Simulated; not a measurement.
# CaAuBi, PBE: a self-consistent calculation at fixed positions

Program: an electronic-structure code (development build), plane waves with its own PAW datasets. The cell is strained, with displaced atoms. It was generated, and needn't be a real material.

## Input

Lengths are in Å, energies in eV and positions fractional. Keys for the starting density, mixing and convergence are left out.

```yaml
crystal:
  lattice:
    - [2.5e-05, 3.473138, 3.473107]
    - [3.473071, 1.0e-05, 3.473122]
    - [3.473063, 3.473145, 1.8e-05]
  atoms:
    - { symbol: Ca, position: [0.967172, 0.005192, 0.978759] }
    - { symbol: Au, position: [0.257186, 0.220819, 0.272724] }
    - { symbol: Bi, position: [0.540746, 0.526837, 0.423507] }
kpoints:
  mp_grid: { grid: [5, 5, 5], shift: [0.0, 0.0, 0.0] }
magnetization:
  spin_polarized: false
scf:
  occupations: { method: fermi_dirac }
  lower_state_search: "off"
hamiltonian:
  pseudopotentials: { kind: paw }
  xc: pbe
basis:
  ecutwfc: 420
```

## Result

- Free energy: -27364.6103 eV per cell, -9121.5368 eV per atom (its zero depends on the PAW datasets)
- Energy extrapolated to zero smearing: -27364.6032 eV per cell
- Valence electrons: 44
- k-points at the start of the run: 63
- Spin: not polarised

Electrons near each atom are the smooth valence density's integral over a sphere (radii in Å: Ca 1.40, Au 1.40, Bi 1.40). The spheres may overlap, only waves up to 11 Å⁻¹ are summed, and the values aren't ionic charges.

| Atom | Electrons |
|---|---|
| Ca 1 | 8.49 |
| Au 2 | 17.91 |
| Bi 3 | 12.92 |

Long-wave Fourier components of the smooth valence density, as the integral over the cell of the density times exp(-iG·r), in electrons:

| h k l | d, Å | Re | Im |
|---|---|---|---|
| 1 1 1 | 4.010 | -3.59 | 15.9 |
| 0 1 0 | 4.010 | -0.61 | -12.7 |
| 0 0 1 | 4.010 | -4.29 | -18.0 |
| 1 0 0 | 4.010 | -3.86 | -10.4 |
| 1 0 1 | 3.473 | 1.88 | 6.60 |
| 1 1 0 | 3.473 | 1.43 | -4.49 |
| 0 1 1 | 3.473 | 1.76 | 2.90 |
| 2 1 1 | 2.456 | 19.5 | 0.60 |
| 0 1 -1 | 2.456 | 18.4 | -1.36 |
| 1 1 2 | 2.456 | 18.8 | 3.68 |
| 1 2 1 | 2.456 | 19.9 | 2.28 |
| 1 -1 0 | 2.456 | 19.8 | -1.60 |
| 1 0 -1 | 2.456 | 18.5 | -2.78 |
| 2 1 2 | 2.094 | -2.96 | -6.34 |

This state isn't known to be the ground state.
